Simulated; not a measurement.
# HoTe, r2SCAN: a self-consistent calculation at fixed positions

Program: an electronic-structure code (development build), plane waves with its own PAW datasets. The cell is a known structure type with other elements put in, then strained and with its atoms displaced. It was generated, and needn't be a real material.

## Input

Lengths are in Å, energies in eV and positions fractional. Keys for the starting density, mixing and convergence are left out.

```yaml
crystal:
  lattice:
    - [4.19851, 0.018608, -0.001677]
    - [0.018608, 4.190687, 0.005262]
    - [-0.001677, 0.005262, 4.222907]
  atoms:
    - { symbol: Ho, position: [0.004333, 0.004622, 0.011516] }
    - { symbol: Te, position: [0.512945, 0.492937, 0.500958] }
kpoints:
  mp_grid: { grid: [4, 4, 4], shift: [0.5, 0.5, 0.5] }
magnetization:
  spin_polarized: false
scf:
  occupations: { method: fermi_dirac }
  lower_state_search: standard
hamiltonian:
  pseudopotentials: { kind: paw }
  xc: r2scan
basis:
  ecutwfc: 500
```

## Result

- Free energy: -18325.4076 eV per cell, -9162.7038 eV per atom (its zero depends on the PAW datasets)
- Energy extrapolated to zero smearing: -18325.1937 eV per cell
- Valence electrons: 37
- k-points at the start of the run: 32
- Spin: not polarised

Electrons near each atom are the smooth valence density's integral over a sphere (radii in Å: Ho 1.40, Te 1.40). The spheres may overlap, only waves up to 11 Å⁻¹ are summed, and the values aren't ionic charges.

| Atom | Electrons |
|---|---|
| Ho 1 | 18.78 |
| Te 2 | 14.10 |

Long-wave Fourier components of the smooth valence density, as its integral over the cell times exp(-iG·r), in electrons:

| h k l | d, Å | Re | Im |
|---|---|---|---|
| 0 0 1 | 4.223 | 4.15 | -1.11 |
| 1 0 0 | 4.198 | 4.23 | 0.54 |
| 0 1 0 | 4.191 | 4.19 | -1.01 |
| 1 1 0 | 2.979 | 22.9 | -1.11 |
| 1 0 -1 | 2.978 | 22.9 | -0.09 |
| 0 1 1 | 2.978 | 22.8 | -1.02 |
| 1 0 1 | 2.976 | 22.8 | -2.16 |
| 0 1 -1 | 2.971 | 22.8 | 1.05 |
| 1 -1 0 | 2.953 | 22.7 | -1.13 |
| 1 1 1 | 2.436 | 4.13 | -1.18 |
| 1 1 -1 | 2.433 | 4.22 | 0.42 |
| 1 -1 -1 | 2.423 | 4.23 | 1.75 |
| 1 -1 1 | 2.417 | 4.25 | 0.15 |
| 0 0 2 | 2.111 | 16.4 | -1.54 |

This state isn't known to be the ground state.
